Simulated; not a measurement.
# Rh4Zn4Sb6, PBE: a self-consistent calculation at fixed positions

Program: an electronic-structure code (development build), plane waves with its own PAW datasets. The cell is a known structure type with other elements put in, then strained and with its atoms displaced. It was generated, and needn't be a real material.

## Input

Lengths are in Å, energies in eV and positions fractional. Keys for the starting density, mixing and convergence are left out.

```yaml
crystal:
  lattice:
    - [0.004115, 4.203698, -0.018188]
    - [7.950921, -2.094047, -0.050344]
    - [-0.94112, 2.141857, -9.581723]
  atoms:
    - { symbol: Rh, position: [0.254421, 0.872449, 0.353878] }
    - { symbol: Rh, position: [0.756843, 0.132041, 0.653484] }
    - { symbol: Rh, position: [0.393466, 0.742206, 0.956294] }
    - { symbol: Rh, position: [0.643023, 0.258968, 0.048] }
    - { symbol: Zn, position: [0.056194, 0.762679, 0.683351] }
    - { symbol: Zn, position: [0.966722, 0.243606, 0.308541] }
    - { symbol: Zn, position: [0.434589, 0.476405, 0.643372] }
    - { symbol: Zn, position: [0.578757, 0.534794, 0.340781] }
    - { symbol: Sb, position: [0.088668, 0.007146, 0.849648] }
    - { symbol: Sb, position: [0.895028, 0.965291, 0.130871] }
    - { symbol: Sb, position: [0.10065, 0.503127, 0.194625] }
    - { symbol: Sb, position: [0.837916, 0.493713, 0.799105] }
    - { symbol: Sb, position: [0.338263, 0.245851, 0.469433] }
    - { symbol: Sb, position: [0.606913, 0.778282, 0.530035] }
kpoints:
  mp_grid: { grid: [5, 3, 2], shift: [0.0, 0.0, 0.0] }
magnetization:
  spin_polarized: false
scf:
  occupations: { method: fermi_dirac }
  lower_state_search: "off"
hamiltonian:
  pseudopotentials: { kind: paw }
  xc: pbe
basis:
  ecutwfc: 420
```

## Result

- Free energy: -77787.4980 eV per cell, -5556.2499 eV per atom (its zero depends on the PAW datasets)
- Energy extrapolated to zero smearing: -77787.3010 eV per cell
- Valence electrons: 206
- k-points at the start of the run: 16
- Spin: not polarised

Electrons near each atom are the smooth valence density's integral over a sphere (radii in Å: Rh 1.40, Zn 1.40, Sb 1.40). The spheres may overlap, only waves up to 11 Å⁻¹ are summed, and the values aren't ionic charges.

| Atom | Electrons |
|---|---|
| Rh 1 | 15.91 |
| Rh 2 | 15.93 |
| Rh 3 | 15.82 |
| Rh 4 | 15.82 |
| Zn 5 | 11.61 |
| Zn 6 | 11.47 |
| Zn 7 | 11.53 |
| Zn 8 | 11.50 |
| Sb 9 | 13.08 |
| Sb 10 | 12.99 |
| Sb 11 | 13.21 |
| Sb 12 | 13.15 |
| Sb 13 | 13.27 |
| Sb 14 | 13.27 |

Long-wave Fourier components of the smooth valence density, as its integral over the cell times exp(-iG·r), in electrons:

| h k l | d, Å | Re | Im |
|---|---|---|---|
| 0 0 1 | 9.579 | -10.9 | 0.37 |
| 0 1 0 | 7.920 | 1.69 | 2.31 |
| 0 1 -1 | 6.395 | 12.4 | -1.62 |
| 0 1 1 | 5.849 | -5.75 | 3.14 |
| 0 0 2 | 4.790 | -7.34 | -2.86 |
| 0 1 -2 | 4.274 | 25.2 | 0.72 |
| 1 -1 1 | 3.998 | -8.88 | -0.01 |
| 1 0 0 | 3.989 | 1.03 | 2.74 |
| 1 0 1 | 3.965 | 2.82 | 5.14 |
| 0 2 0 | 3.960 | -7.41 | 6.93 |
| 1 -1 0 | 3.947 | -3.20 | 2.58 |
| 0 1 2 | 3.943 | 3.02 | 2.31 |
| 0 2 -1 | 3.783 | -2.53 | -2.32 |
| 0 2 1 | 3.548 | 27.2 | 0.91 |

This state isn't known to be the ground state.
